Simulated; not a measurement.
# O8As2Dy2, r2SCAN: a self-consistent calculation at fixed positions

Program: an electronic-structure code (development build), plane waves with its own PAW datasets. The cell is strained, with displaced atoms. It was generated, and needn't be a real material.

## Input

Lengths are in Å, energies in eV and positions fractional. Keys for the starting density, mixing and convergence are left out.

```yaml
crystal:
  lattice:
    - [-3.523452, 3.463662, 3.008766]
    - [3.607769, -3.614625, 3.272373]
    - [3.527139, 3.618312, -3.177905]
  atoms:
    - { symbol: O, position: [0.499074, 0.315944, 0.17535] }
    - { symbol: O, position: [0.067226, 0.407658, 0.325826] }
    - { symbol: O, position: [0.135921, 0.329897, 0.832583] }
    - { symbol: O, position: [0.032407, 0.724571, 0.653058] }
    - { symbol: O, position: [0.199859, 0.863126, 0.299136] }
    - { symbol: O, position: [0.680311, 0.517537, 0.861371] }
    - { symbol: O, position: [0.598958, 0.939347, 0.641624] }
    - { symbol: O, position: [0.677206, 0.843768, 0.184487] }
    - { symbol: As, position: [0.491001, 0.492375, 0.995087] }
    - { symbol: As, position: [0.227514, 0.735142, 0.497567] }
    - { symbol: Dy, position: [0.014519, 0.994067, 0.99233] }
    - { symbol: Dy, position: [0.755952, 0.200463, 0.502898] }
kpoints:
  mp_grid: { grid: [4, 4, 4], shift: [0.0, 0.5, 0.5] }
magnetization:
  spin_polarized: false
scf:
  occupations: { method: fermi_dirac }
  lower_state_search: standard
hamiltonian:
  pseudopotentials: { kind: paw }
  xc: r2scan
basis:
  ecutwfc: 500
```

## Result

- Free energy: -35510.5095 eV per cell, -2959.2091 eV per atom (its zero depends on the PAW datasets)
- Energy extrapolated to zero smearing: -35510.2491 eV per cell
- Valence electrons: 118
- k-points at the start of the run: 32
- Spin: not polarised

Electrons near each atom are the smooth valence density's integral over a sphere (radii in Å: O 0.95, As 1.40, Dy 1.40). The spheres may overlap, only waves up to 11 Å⁻¹ are summed, and the values aren't ionic charges.

| Atom | Electrons |
|---|---|
| O 1 | 5.79 |
| O 2 | 5.95 |
| O 3 | 5.94 |
| O 4 | 5.89 |
| O 5 | 5.93 |
| O 6 | 6.08 |
| O 7 | 5.91 |
| O 8 | 5.87 |
| As 9 | 17.71 |
| As 10 | 17.76 |
| Dy 11 | 17.76 |
| Dy 12 | 18.05 |

Long-wave Fourier components of the smooth valence density, as its integral over the cell times exp(-iG·r), in electrons:

| h k l | d, Å | Re | Im |
|---|---|---|---|
| 0 0 1 | 5.029 | 0.14 | -1.19 |
| 1 -1 0 | 5.018 | -0.14 | 2.56 |
| 0 1 -1 | 4.810 | -5.37 | -0.70 |
| 0 1 0 | 4.775 | 3.51 | 0.84 |
| 1 0 -1 | 4.650 | -0.10 | -5.36 |
| 1 0 0 | 4.587 | 6.96 | 2.13 |
| 1 -1 -1 | 3.567 | 58.2 | -8.94 |
| 1 -1 1 | 3.538 | 56.6 | -5.66 |
| 1 1 -1 | 3.137 | 0.35 | -6.60 |
| 1 -2 1 | 2.892 | 4.55 | -11.7 |
| 1 -2 0 | 2.892 | -13.3 | 6.05 |
| 0 1 -2 | 2.867 | -1.42 | 7.23 |
| 0 1 1 | 2.844 | -5.85 | -5.64 |
| 1 0 -2 | 2.839 | -5.29 | -6.01 |

This state isn't known to be the ground state.
